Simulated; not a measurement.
# S4Cl4Rb4, r2SCAN: a self-consistent calculation at fixed positions

Program: an electronic-structure code (development build), plane waves with its own PAW datasets. The cell is a known structure type with other elements put in, then strained and with its atoms displaced. It was generated, and needn't be a real material.

## Input

Lengths are in Å, energies in eV and positions fractional. Keys for the starting density, mixing and convergence are left out.

```yaml
crystal:
  lattice:
    - [8.483299, 0.119095, -0.038894]
    - [0.140881, 10.050847, 0.058386]
    - [-0.018735, 0.023776, 4.071431]
  atoms:
    - { symbol: S, position: [0.808857, 0.085285, 0.192498] }
    - { symbol: S, position: [0.183503, 0.918357, 0.820532] }
    - { symbol: S, position: [0.308582, 0.405355, 0.265921] }
    - { symbol: S, position: [0.693673, 0.58476, 0.697728] }
    - { symbol: Cl, position: [0.502356, 0.850731, 0.253449] }
    - { symbol: Cl, position: [0.459298, 0.185687, 0.810619] }
    - { symbol: Cl, position: [0.016085, 0.654273, 0.161719] }
    - { symbol: Cl, position: [0.940442, 0.347281, 0.69544] }
    - { symbol: Rb, position: [0.114259, 0.102217, 0.228772] }
    - { symbol: Rb, position: [0.876016, 0.873777, 0.805434] }
    - { symbol: Rb, position: [0.669778, 0.366436, 0.203973] }
    - { symbol: Rb, position: [0.341306, 0.675409, 0.741615] }
kpoints:
  mp_grid: { grid: [2, 2, 5], shift: [0.0, 0.5, 0.5] }
magnetization:
  spin_polarized: false
scf:
  occupations: { method: fermi_dirac }
  lower_state_search: "off"
hamiltonian:
  pseudopotentials: { kind: paw }
  xc: r2scan
basis:
  ecutwfc: 500
```

## Result

- Free energy: -21069.1568 eV per cell, -1755.7631 eV per atom (its zero depends on the PAW datasets)
- Energy extrapolated to zero smearing: -21068.7403 eV per cell
- Valence electrons: 88
- k-points at the start of the run: 10
- Spin: not polarised

Electrons near each atom are the smooth valence density's integral over a sphere (radii in Å: S 1.32, Cl 1.28, Rb 1.40). The spheres may overlap, only waves up to 11 Å⁻¹ are summed, and the values aren't ionic charges.

| Atom | Electrons |
|---|---|
| S 1 | 5.04 |
| S 2 | 5.14 |
| S 3 | 4.80 |
| S 4 | 4.87 |
| Cl 5 | 6.07 |
| Cl 6 | 6.01 |
| Cl 7 | 6.08 |
| Cl 8 | 6.06 |
| Rb 9 | 7.61 |
| Rb 10 | 7.59 |
| Rb 11 | 7.55 |
| Rb 12 | 7.53 |

Long-wave Fourier components of the smooth valence density, as its integral over the cell times exp(-iG·r), in electrons:

| h k l | d, Å | Re | Im |
|---|---|---|---|
| 0 1 0 | 10.047 | 2.36 | 1.04 |
| 1 0 0 | 8.480 | 3.57 | 0.98 |
| 1 1 0 | 6.572 | 10.2 | -2.87 |
| 1 -1 0 | 6.393 | 1.58 | -3.95 |
| 0 2 0 | 5.024 | -3.92 | 3.01 |
| 1 2 0 | 4.377 | -1.86 | 0.03 |
| 1 -2 0 | 4.270 | 12.1 | 3.78 |
| 2 0 0 | 4.240 | 1.87 | 4.87 |
| 0 0 1 | 4.071 | 8.03 | -0.29 |
| 2 1 0 | 3.947 | -0.84 | 0.84 |
| 2 -1 0 | 3.868 | 7.66 | -1.41 |
| 0 1 1 | 3.789 | -3.23 | -0.16 |
| 0 1 -1 | 3.758 | 12.6 | 1.84 |
| 1 0 -1 | 3.684 | 1.40 | 0.18 |

This state isn't known to be the ground state.
